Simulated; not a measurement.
# O4Er2Rb2, PBE: a self-consistent calculation at fixed positions

Program: an electronic-structure code (development build), plane waves with its own PAW datasets. The cell is strained, with displaced atoms. It was generated, and needn't be a real material.

## Input

Lengths are in Å, energies in eV and positions fractional. Keys for the starting density, mixing and convergence are left out.

```yaml
crystal:
  lattice:
    - [5.289933, 3.00237, -0.035961]
    - [-1.855032, 3.161235, 0.017232]
    - [-1.859024, 1.088737, 6.218082]
  atoms:
    - { symbol: O, position: [0.091158, 0.704019, 0.67224] }
    - { symbol: O, position: [0.618, 0.174578, 0.625152] }
    - { symbol: O, position: [0.352203, 0.867507, 0.285711] }
    - { symbol: O, position: [0.909966, 0.372967, 0.355898] }
    - { symbol: Er, position: [0.266288, 0.214865, 0.478954] }
    - { symbol: Er, position: [0.744666, 0.734998, 0.499601] }
    - { symbol: Rb, position: [0.014766, 0.003661, 0.991363] }
    - { symbol: Rb, position: [0.52405, 0.546186, 0.997139] }
kpoints:
  mp_grid: { grid: [3, 5, 3], shift: [0.5, 0.5, 0.5] }
magnetization:
  spin_polarized: true
scf:
  occupations: { method: fermi_dirac }
hamiltonian:
  pseudopotentials: { kind: paw }
  xc: pbe
total_charge: -1
basis:
  ecutwfc: 420
```

## Result

- Free energy: -32976.3176 eV per cell, -4122.0397 eV per atom (its zero depends on the PAW datasets)
- Energy extrapolated to zero smearing: -32976.1927 eV per cell
- Valence electrons: 87
- k-points at the start of the run: 23
- Spin: collinear
- Total spin moment of the cell: about 5.1 μB

Electrons near each atom are the smooth valence density's integral over a sphere (radii in Å: O 0.95, Er 1.40, Rb 1.40). The spheres may overlap, only waves up to 11 Å⁻¹ are summed, and the values aren't ionic charges. The spin moments are the program's own, from other spheres that don't overlap.

| Atom | Electrons | Spin moment, μB |
|---|---|---|
| O 1 | 5.66 | 0.01 |
| O 2 | 5.75 | 0.01 |
| O 3 | 5.69 | 0.01 |
| O 4 | 5.69 | 0.02 |
| Er 5 | 20.29 | 2.52 |
| Er 6 | 20.33 | 2.54 |
| Rb 7 | 7.61 | 0.00 |
| Rb 8 | 7.56 | -0.01 |

Long-wave Fourier components of the smooth valence density, as its integral over the cell times exp(-iG·r), in electrons:

| h k l | d, Å | Re | Im |
|---|---|---|---|
| 0 0 1 | 6.203 | -36.1 | -3.10 |
| 1 0 0 | 5.990 | -0.46 | -0.29 |
| 1 0 -1 | 4.738 | 5.32 | -3.24 |
| 1 0 1 | 3.979 | -3.05 | -0.72 |
| 0 1 1 | 3.524 | -3.59 | 2.75 |
| 0 1 0 | 3.505 | 2.98 | 2.09 |
| 1 -1 -1 | 3.122 | -15.1 | 7.60 |
| 0 0 2 | 3.102 | 29.8 | 2.60 |
| 1 1 0 | 3.075 | -18.7 | -6.12 |
| 2 0 0 | 2.995 | -17.6 | -0.22 |
| 1 -1 0 | 2.978 | 19.6 | -9.13 |
| 1 0 -2 | 2.972 | -6.51 | 2.23 |
| 1 1 1 | 2.959 | 20.1 | 4.01 |
| 2 0 -1 | 2.901 | 19.0 | -6.00 |

This state isn't known to be the ground state. An open f shell has many self-consistent states, and a run often ends in a higher one.
